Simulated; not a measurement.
# Si2ThMn2, a composed functional: a self-consistent calculation at fixed positions

Program: an electronic-structure code (development build), plane waves with its own PAW datasets. The cell matches entry 1537717 of the Crystallography Open Database, at 0.976 times its volume per atom.

## Input

Lengths are in Å, energies in eV and positions fractional. Keys for the starting density, mixing and convergence are left out.

```yaml
crystal:
  lattice:
    - [0.0, 3.966198, 0.0]
    - [3.966198, 0.0, 0.0]
    - [1.983099, 1.983099, -5.180958]
  atoms:
    - { symbol: Si, position: [0.3786, 0.3786, 0.2428] }
    - { symbol: Si, position: [0.6214, 0.6214, 0.7572] }
    - { symbol: Th, position: [0.0, 0.0, 0.0] }
    - { symbol: Mn, position: [0.75, 0.25, 0.5] }
    - { symbol: Mn, position: [0.25, 0.75, 0.5] }
kpoints:
  mp_grid: { grid: [5, 5, 4], shift: [0.0, 0.0, 0.0] }
magnetization:
  spin_polarized: false
scf:
  occupations: { method: fermi_dirac }
  lower_state_search: "off"
hamiltonian:
  pseudopotentials: { kind: paw }
  xc: { exchange: { b88: 0.38, pbe: 0.62 }, correlation: pbe }
basis:
  ecutwfc: 420
```

## Result

- Free energy: -22332.1004 eV per cell, -4466.4201 eV per atom (its zero depends on the PAW datasets)
- Energy extrapolated to zero smearing: -22331.9781 eV per cell
- Valence electrons: 50
- k-points at the start of the run: 33
- Spin: not polarised

Electrons near each atom are the smooth valence density's integral over a sphere (radii in Å: Si 1.40, Th 1.40, Mn 1.40). The spheres may overlap, only waves up to 11 Å⁻¹ are summed, and the values aren't ionic charges.

| Atom | Electrons |
|---|---|
| Si 1 | 3.83 |
| Si 2 | 3.83 |
| Th 3 | 8.59 |
| Mn 4 | 14.83 |
| Mn 5 | 14.83 |

Long-wave Fourier components of the smooth valence density, as its integral over the cell times exp(-iG·r), in electrons:

| h k l | d, Å | Re | Im |
|---|---|---|---|
| 0 0 1 | 5.181 | -18.1 | 0.00 |
| 0 1 0 | 3.704 | 2.96 | 0.00 |
| 0 1 1 | 3.704 | 2.97 | 0.00 |
| 1 0 0 | 3.704 | 2.96 | 0.00 |
| 1 0 1 | 3.704 | 2.97 | 0.00 |
| 1 1 1 | 2.804 | -14.9 | 0.00 |
| 1 -1 0 | 2.804 | -14.9 | 0.00 |
| 0 1 2 | 2.605 | 3.62 | 0.00 |
| 0 1 -1 | 2.605 | 3.62 | 0.00 |
| 1 0 2 | 2.605 | 3.62 | 0.00 |
| 1 0 -1 | 2.605 | 3.62 | 0.00 |
| 0 0 2 | 2.591 | 20.0 | 0.00 |
| 1 1 0 | 2.466 | 20.4 | 0.00 |
| 1 1 2 | 2.466 | 20.4 | 0.00 |

This state isn't known to be the ground state.
